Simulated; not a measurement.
# Cu2La2Se2O2, r2SCAN +U: a self-consistent calculation at fixed positions

Program: an electronic-structure code (development build), plane waves with its own PAW datasets. The cell is strained, with displaced atoms. It was generated, and needn't be a real material.

## Input

Lengths are in Å, energies in eV and positions fractional. Keys for the starting density, mixing and convergence are left out.

```yaml
crystal:
  lattice:
    - [4.034136, 0.02045, 0.034106]
    - [0.02045, 4.069899, -0.026383]
    - [0.073775, -0.057069, 8.810359]
  atoms:
    - { symbol: Cu, position: [0.24111, 0.749308, 0.507697], spin: 1.0 }
    - { symbol: Cu, position: [0.73466, 0.253256, 0.495216], spin: 1.0 }
    - { symbol: La, position: [0.245486, 0.251188, 0.142772] }
    - { symbol: La, position: [0.761716, 0.731769, 0.858373] }
    - { symbol: Se, position: [0.247194, 0.233183, 0.674382] }
    - { symbol: Se, position: [0.747977, 0.749812, 0.337204] }
    - { symbol: O, position: [0.249625, 0.746549, 0.994037] }
    - { symbol: O, position: [0.748565, 0.254361, 0.004754] }
kpoints:
  mp_grid: { grid: [5, 5, 2], shift: [0.5, 0.0, 0.0] }
magnetization:
  spin_polarized: true
scf:
  occupations: { method: gaussian, width: 0.1444 }
hamiltonian:
  pseudopotentials: { kind: paw }
  xc: r2scan
  hubbard:
    sites:
      - { species: Cu, l: d, u_eff: 1.07 }
      - { species: O, l: p, u_eff: 5.32 }
    projectors: atomic
basis:
  ecutwfc: 500
```

## Result

- Free energy: -37895.4999 eV per cell, -4736.9375 eV per atom (its zero depends on the PAW datasets)
- Energy extrapolated to zero smearing: -37895.4999 eV per cell
- Valence electrons: 104
- k-points at the start of the run: 26
- Spin: collinear, with every site's spin moment under 0.01 μB

Electrons near each atom are the smooth valence density's integral over a sphere (radii in Å: Cu 1.40, La 1.40, Se 1.40, O 0.95). The spheres may overlap, only waves up to 11 Å⁻¹ are summed, and the values aren't ionic charges.

| Atom | Electrons |
|---|---|
| Cu 1 | 18.50 |
| Cu 2 | 18.50 |
| La 3 | 8.20 |
| La 4 | 8.23 |
| Se 5 | 15.21 |
| Se 6 | 15.22 |
| O 7 | 5.82 |
| O 8 | 5.82 |

Long-wave Fourier components of the smooth valence density, as its integral over the cell times exp(-iG·r), in electrons:

| h k l | d, Å | Re | Im |
|---|---|---|---|
| 0 0 1 | 8.809 | -27.8 | 0.89 |
| 0 0 2 | 4.404 | 27.5 | 0.51 |
| 0 1 0 | 4.069 | -0.07 | 0.04 |
| 1 0 0 | 4.034 | -0.01 | -0.06 |
| 0 1 -1 | 3.713 | -12.3 | -1.52 |
| 1 0 1 | 3.691 | 15.6 | -0.10 |
| 0 1 1 | 3.676 | 10.6 | -0.05 |
| 1 0 -1 | 3.644 | -13.7 | -1.31 |
| 0 1 -2 | 3.009 | 23.6 | 2.71 |
| 1 0 2 | 3.000 | -28.8 | 1.14 |
| 0 1 2 | 2.970 | -25.6 | -0.03 |
| 1 0 -2 | 2.950 | 26.8 | 1.66 |
| 0 0 3 | 2.936 | -5.17 | -1.39 |
| 1 1 0 | 2.880 | 9.05 | 0.29 |

This state isn't known to be the ground state.
